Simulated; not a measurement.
# NdCuSi3H8Ru2Mg4, PBE: a self-consistent calculation at fixed positions

Program: an electronic-structure code (development build), plane waves with its own PAW datasets. The cell is a stack of two films. It was generated, and needn't be a real material.

## Input

Lengths are in Å, energies in eV and positions fractional. Keys for the starting density, mixing and convergence are left out.

```yaml
crystal:
  lattice:
    - [5.597892, -0.026885, 0.032718]
    - [-0.025481, 5.442211, -0.015406]
    - [0.04734, -0.023518, 8.174245]
  atoms:
    - { symbol: Nd, position: [0.070024, 0.477175, 0.30241] }
    - { symbol: Cu, position: [0.066076, 0.051833, 0.041972] }
    - { symbol: Si, position: [0.571896, 0.663538, 0.221689] }
    - { symbol: Si, position: [0.335396, 0.972452, 0.315931] }
    - { symbol: Si, position: [0.824199, 0.97634, 0.314783] }
    - { symbol: H, position: [0.328361, 0.981305, 0.852043] }
    - { symbol: H, position: [0.98575, 0.500612, 0.522315] }
    - { symbol: H, position: [0.005642, 0.965826, 0.525143] }
    - { symbol: H, position: [0.352906, 0.467214, 0.845586] }
    - { symbol: Ru, position: [0.518799, 0.231599, 0.757382] }
    - { symbol: Ru, position: [0.837279, 0.72123, 0.607934] }
    - { symbol: H, position: [0.361384, 0.226668, 0.607005] }
    - { symbol: H, position: [0.995278, 0.717704, 0.761743] }
    - { symbol: H, position: [0.625676, 0.724067, 0.492637] }
    - { symbol: H, position: [0.731949, 0.238402, 0.886432] }
    - { symbol: Mg, position: [0.666734, 0.224214, 0.486651] }
    - { symbol: Mg, position: [0.682014, 0.732341, 0.893501] }
    - { symbol: Mg, position: [0.335388, 0.724474, 0.657183] }
    - { symbol: Mg, position: [0.020842, 0.225848, 0.725977] }
kpoints:
  mp_grid: { grid: [3, 4, 3], shift: [0.5, 0.5, 0.5] }
magnetization:
  spin_polarized: false
scf:
  occupations: { method: fermi_dirac }
  lower_state_search: "off"
hamiltonian:
  pseudopotentials: { kind: paw }
  xc: pbe
basis:
  ecutwfc: 420
```

## Result

- Free energy: -35438.2702 eV per cell, -1865.1721 eV per atom (its zero depends on the PAW datasets)
- Energy extrapolated to zero smearing: -35437.9358 eV per cell
- Valence electrons: 125
- k-points at the start of the run: 18
- Spin: not polarised

Electrons near each atom are the smooth valence density's integral over a sphere (radii in Å: Nd 1.40, Cu 1.40, Si 1.40, H 0.66, Ru 1.40, Mg 1.40). The spheres may overlap, only waves up to 11 Å⁻¹ are summed, and the values aren't ionic charges.

| Atom | Electrons |
|---|---|
| Nd 1 | 11.68 |
| Cu 2 | 18.21 |
| Si 3 | 3.42 |
| Si 4 | 3.31 |
| Si 5 | 3.57 |
| H 6 | 0.62 |
| H 7 | 0.81 |
| H 8 | 0.66 |
| H 9 | 0.66 |
| Ru 10 | 15.59 |
| Ru 11 | 15.80 |
| H 12 | 0.80 |
| H 13 | 0.78 |
| H 14 | 0.78 |
| H 15 | 0.71 |
| Mg 16 | 9.62 |
| Mg 17 | 9.01 |
| Mg 18 | 9.02 |
| Mg 19 | 8.99 |

Long-wave Fourier components of the smooth valence density, as its integral over the cell times exp(-iG·r), in electrons:

| h k l | d, Å | Re | Im |
|---|---|---|---|
| 0 0 1 | 8.174 | -9.63 | 24.2 |
| 1 0 0 | 5.597 | 13.0 | 9.46 |
| 0 1 0 | 5.442 | 9.21 | -3.97 |
| 1 0 1 | 4.644 | -1.92 | -27.0 |
| 1 0 -1 | 4.593 | 16.2 | 4.90 |
| 0 1 -1 | 4.542 | 16.3 | -5.97 |
| 0 1 1 | 4.518 | 17.3 | -3.36 |
| 0 0 2 | 4.087 | -7.07 | -10.5 |
| 1 -1 0 | 3.920 | 12.9 | -4.10 |
| 1 1 0 | 3.884 | -0.78 | -3.16 |
| 1 -1 1 | 3.552 | 33.6 | 9.25 |
| 1 -1 -1 | 3.518 | 16.8 | -2.21 |
| 1 1 1 | 3.513 | 4.13 | -19.5 |
| 1 1 -1 | 3.502 | 12.4 | -17.5 |

This state isn't known to be the ground state.
